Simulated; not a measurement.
# H4Pd4, r2SCAN: a self-consistent calculation at fixed positions

Program: an electronic-structure code (development build), plane waves with its own PAW datasets. The cell is a crystal's, with a point defect. It was generated, and needn't be a real material.

## Input

Lengths are in Å, energies in eV and positions fractional. Keys for the starting density, mixing and convergence are left out.

```yaml
crystal:
  lattice:
    - [-0.002702, -0.014442, 4.040622]
    - [4.037014, 0.014311, -0.002702]
    - [2.031467, 4.014227, 2.004518]
  atoms:
    - { symbol: H, position: [2.9e-05, 0.008762, 0.989261] }
    - { symbol: Pd, position: [0.496728, 0.501245, 0.005394] }
    - { symbol: Pd, position: [0.742499, 0.249043, 0.50598] }
    - { symbol: Pd, position: [0.247554, 0.754668, 0.502666] }
    - { symbol: H, position: [0.244395, 0.24621, 0.500482] }
    - { symbol: Pd, position: [0.746829, 0.741672, 0.507731] }
    - { symbol: H, position: [0.495393, 0.999437, 0.00278] }
    - { symbol: H, position: [0.994169, 0.49413, 0.011738] }
kpoints:
  mp_grid: { grid: [5, 5, 5], shift: [0.5, 0.5, 0.0] }
magnetization:
  spin_polarized: false
scf:
  occupations: { method: fermi_dirac }
  lower_state_search: "off"
hamiltonian:
  pseudopotentials: { kind: paw }
  xc: r2scan
basis:
  ecutwfc: 500
```

## Result

- Free energy: -27988.6438 eV per cell, -3498.5805 eV per atom (its zero depends on the PAW datasets)
- Energy extrapolated to zero smearing: -27988.5723 eV per cell
- Valence electrons: 76
- k-points at the start of the run: 63
- Spin: not polarised

Electrons near each atom are the smooth valence density's integral over a sphere (radii in Å: H 0.66, Pd 1.40). The spheres may overlap, only waves up to 11 Å⁻¹ are summed, and the values aren't ionic charges.

| Atom | Electrons |
|---|---|
| H 1 | 0.52 |
| Pd 2 | 18.17 |
| Pd 3 | 18.79 |
| Pd 4 | 18.76 |
| H 5 | 0.64 |
| Pd 6 | 20.66 |
| H 7 | 0.61 |
| H 8 | 0.61 |

Long-wave Fourier components of the smooth valence density, as the integral over the cell of the density times exp(-iG·r), in electrons:

| h k l | d, Å | Re | Im |
|---|---|---|---|
| 0 0 1 | 4.014 | -26.2 | 0.94 |
| 1 0 0 | 3.620 | -13.1 | 12.2 |
| 0 1 1 | 3.617 | -12.6 | -11.9 |
| 1 0 1 | 3.599 | -12.7 | -12.3 |
| 0 1 0 | 3.596 | -12.6 | 12.5 |
| 1 -1 0 | 2.858 | 0.01 | -0.98 |
| 1 1 1 | 2.854 | -0.01 | 0.23 |
| 1 -1 -1 | 2.339 | 17.3 | 1.63 |
| 1 1 0 | 2.326 | 17.2 | -0.31 |
| 1 1 2 | 2.326 | 17.2 | -0.85 |
| 1 -1 1 | 2.317 | 17.2 | 1.08 |
| 1 0 -1 | 2.239 | -7.16 | -8.58 |
| 0 1 2 | 2.238 | -7.83 | 8.89 |
| 1 0 2 | 2.224 | -7.36 | 8.48 |

This state isn't known to be the ground state.
